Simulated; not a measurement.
# Ge8Li8, a composed functional: a self-consistent calculation at fixed positions

Program: an electronic-structure code (development build), plane waves with its own PAW datasets. The cell matches entry 4030886 of the Crystallography Open Database, at 1.037 times its volume per atom.

## Input

Lengths are in Å, energies in eV and positions fractional. Keys for the starting density, mixing and convergence are left out.

```yaml
crystal:
  lattice:
    - [0.0, 0.0, 5.855154]
    - [4.942058, -4.942058, 2.927577]
    - [4.942058, 4.942058, -2.927577]
  atoms:
    - { symbol: Ge, position: [0.5556, 0.1592, 0.0556] }
    - { symbol: Ge, position: [0.2148, 0.4444, 0.1592] }
    - { symbol: Ge, position: [0.1592, 0.3408, 0.4444] }
    - { symbol: Ge, position: [0.0, 0.0556, 0.3408] }
    - { symbol: Ge, position: [0.4444, 0.8408, 0.9444] }
    - { symbol: Ge, position: [0.7852, 0.5556, 0.8408] }
    - { symbol: Ge, position: [0.8408, 0.6592, 0.5556] }
    - { symbol: Ge, position: [0.0, 0.9444, 0.6592] }
    - { symbol: Li, position: [0.957, 0.195, 0.957] }
    - { symbol: Li, position: [0.652, 0.543, 0.195] }
    - { symbol: Li, position: [0.695, 0.305, 0.543] }
    - { symbol: Li, position: [0.5, 0.957, 0.305] }
    - { symbol: Li, position: [0.043, 0.805, 0.043] }
    - { symbol: Li, position: [0.348, 0.457, 0.805] }
    - { symbol: Li, position: [0.305, 0.695, 0.457] }
    - { symbol: Li, position: [0.5, 0.043, 0.695] }
kpoints:
  mp_grid: { grid: [4, 3, 3], shift: [0.0, 0.5, 0.5] }
magnetization:
  spin_polarized: false
scf:
  occupations: { method: fermi_dirac }
  lower_state_search: "off"
hamiltonian:
  pseudopotentials: { kind: paw }
  xc: { exchange: { slater: 0.15, b88: 0.85 }, correlation: lyp }
basis:
  ecutwfc: 420
```

## Result

- Free energy: -35928.8448 eV per cell, -2245.5528 eV per atom (its zero depends on the PAW datasets)
- Energy extrapolated to zero smearing: -35928.8136 eV per cell
- Valence electrons: 136
- k-points at the start of the run: 19
- Spin: not polarised

Electrons near each atom are the smooth valence density's integral over a sphere (radii in Å: Ge 1.40, Li 1.40). The spheres may overlap, only waves up to 11 Å⁻¹ are summed, and the values aren't ionic charges.

| Atom | Electrons |
|---|---|
| Ge 1 | 12.97 |
| Ge 2 | 12.97 |
| Ge 3 | 12.97 |
| Ge 4 | 12.97 |
| Ge 5 | 12.97 |
| Ge 6 | 12.97 |
| Ge 7 | 12.97 |
| Ge 8 | 12.97 |
| Li 9 | 2.65 |
| Li 10 | 2.65 |
| Li 11 | 2.65 |
| Li 12 | 2.65 |
| Li 13 | 2.65 |
| Li 14 | 2.65 |
| Li 15 | 2.65 |
| Li 16 | 2.65 |

Long-wave Fourier components of the smooth valence density, as its integral over the cell times exp(-iG·r), in electrons:

| h k l | d, Å | Re | Im |
|---|---|---|---|
| 1 0 0 | 5.038 | 15.2 | 0.00 |
| 1 0 -1 | 5.038 | -15.1 | 0.00 |
| 1 1 0 | 5.038 | -15.2 | 0.00 |
| 1 1 -1 | 5.038 | -15.1 | 0.00 |
| 0 1 1 | 4.942 | -22.8 | 0.00 |
| 0 1 -1 | 4.942 | 22.8 | 0.00 |
| 1 0 1 | 3.528 | -52.1 | 0.00 |
| 1 0 -2 | 3.528 | -10.9 | 0.00 |
| 1 1 1 | 3.528 | 10.9 | 0.00 |
| 1 1 -2 | 3.528 | -52.1 | 0.00 |
| 1 2 0 | 3.528 | 52.1 | 0.00 |
| 1 2 -1 | 3.528 | 10.9 | 0.00 |
| 1 -1 0 | 3.528 | 10.9 | 0.00 |
| 1 -1 -1 | 3.528 | -52.1 | 0.00 |

This state isn't known to be the ground state.
